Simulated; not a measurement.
# Te4In4Br4, r2SCAN with spin-orbit coupling: a self-consistent calculation at fixed positions

Program: an electronic-structure code (development build), plane waves with its own PAW datasets. The cell is strained, with displaced atoms. It was generated, and needn't be a real material.

## Input

Lengths are in Å, energies in eV and positions fractional. Keys for the starting density, mixing and convergence are left out.

```yaml
crystal:
  lattice:
    - [7.014963, -0.069626, -0.044658]
    - [-0.071776, 7.406147, 0.074596]
    - [3.279725, 0.039785, 7.272009]
  atoms:
    - { symbol: Te, position: [0.723511, 0.155746, 0.501963] }
    - { symbol: Te, position: [0.720647, 0.637232, 0.042302] }
    - { symbol: Te, position: [0.249232, 0.885563, 0.548837] }
    - { symbol: Te, position: [0.233882, 0.347876, 0.977997] }
    - { symbol: In, position: [0.83535, 0.295769, 0.115351] }
    - { symbol: In, position: [0.629098, 0.78331, 0.399111] }
    - { symbol: In, position: [0.109281, 0.721337, 0.883781] }
    - { symbol: In, position: [0.356994, 0.217665, 0.653489] }
    - { symbol: Br, position: [0.752304, 0.093942, 0.924957] }
    - { symbol: Br, position: [0.764505, 0.59993, 0.553227] }
    - { symbol: Br, position: [0.235052, 0.876915, 0.085702] }
    - { symbol: Br, position: [0.319856, 0.362101, 0.363188] }
kpoints:
  mp_grid: { grid: [3, 3, 3], shift: [0.0, 0.5, 0.0] }
magnetization:
  noncollinear: true
  spin_orbit: true
scf:
  occupations: { method: fermi_dirac }
hamiltonian:
  pseudopotentials: { kind: paw_fr }
  xc: r2scan
basis:
  ecutwfc: 500
```

## Result

- Free energy: -61505.0668 eV per cell, -5125.4222 eV per atom (its zero depends on the PAW datasets)
- Energy extrapolated to zero smearing: -61505.0667 eV per cell
- Valence electrons: 144
- k-points at the start of the run: 14
- Spin: spinor wavefunctions, with every site's spin moment under 0.01 μB

Electrons near each atom are the smooth valence density's integral over a sphere (radii in Å: Te 1.40, In 1.40, Br 1.40). The spheres may overlap, only waves up to 11 Å⁻¹ are summed, and the values aren't ionic charges.

| Atom | Electrons |
|---|---|
| Te 1 | 14.27 |
| Te 2 | 14.22 |
| Te 3 | 14.26 |
| Te 4 | 14.25 |
| In 5 | 11.58 |
| In 6 | 11.62 |
| In 7 | 11.58 |
| In 8 | 11.71 |
| Br 9 | 6.19 |
| Br 10 | 6.24 |
| Br 11 | 6.16 |
| Br 12 | 6.10 |

Long-wave Fourier components of the smooth valence density, as the integral over the cell of the density times exp(-iG·r), in electrons:

| h k l | d, Å | Re | Im |
|---|---|---|---|
| 0 1 0 | 7.404 | 1.15 | -3.26 |
| 0 0 1 | 7.292 | 2.25 | 2.40 |
| 1 0 0 | 6.411 | -4.99 | 2.03 |
| 1 0 1 | 6.227 | 44.4 | 0.99 |
| 0 1 1 | 5.248 | -23.9 | 6.43 |
| 0 1 -1 | 5.144 | -27.2 | -6.95 |
| 1 -1 0 | 4.910 | -3.18 | -8.62 |
| 1 1 0 | 4.785 | -5.94 | -1.98 |
| 1 -1 1 | 4.785 | 23.2 | 0.94 |
| 1 1 1 | 4.746 | -21.8 | 0.47 |
| 1 0 -1 | 4.066 | 0.98 | -4.62 |
| 1 0 2 | 3.926 | 2.08 | 10.6 |
| 0 2 0 | 3.702 | -37.7 | 2.36 |
| 0 0 2 | 3.646 | 48.2 | -7.68 |

This state isn't known to be the ground state.
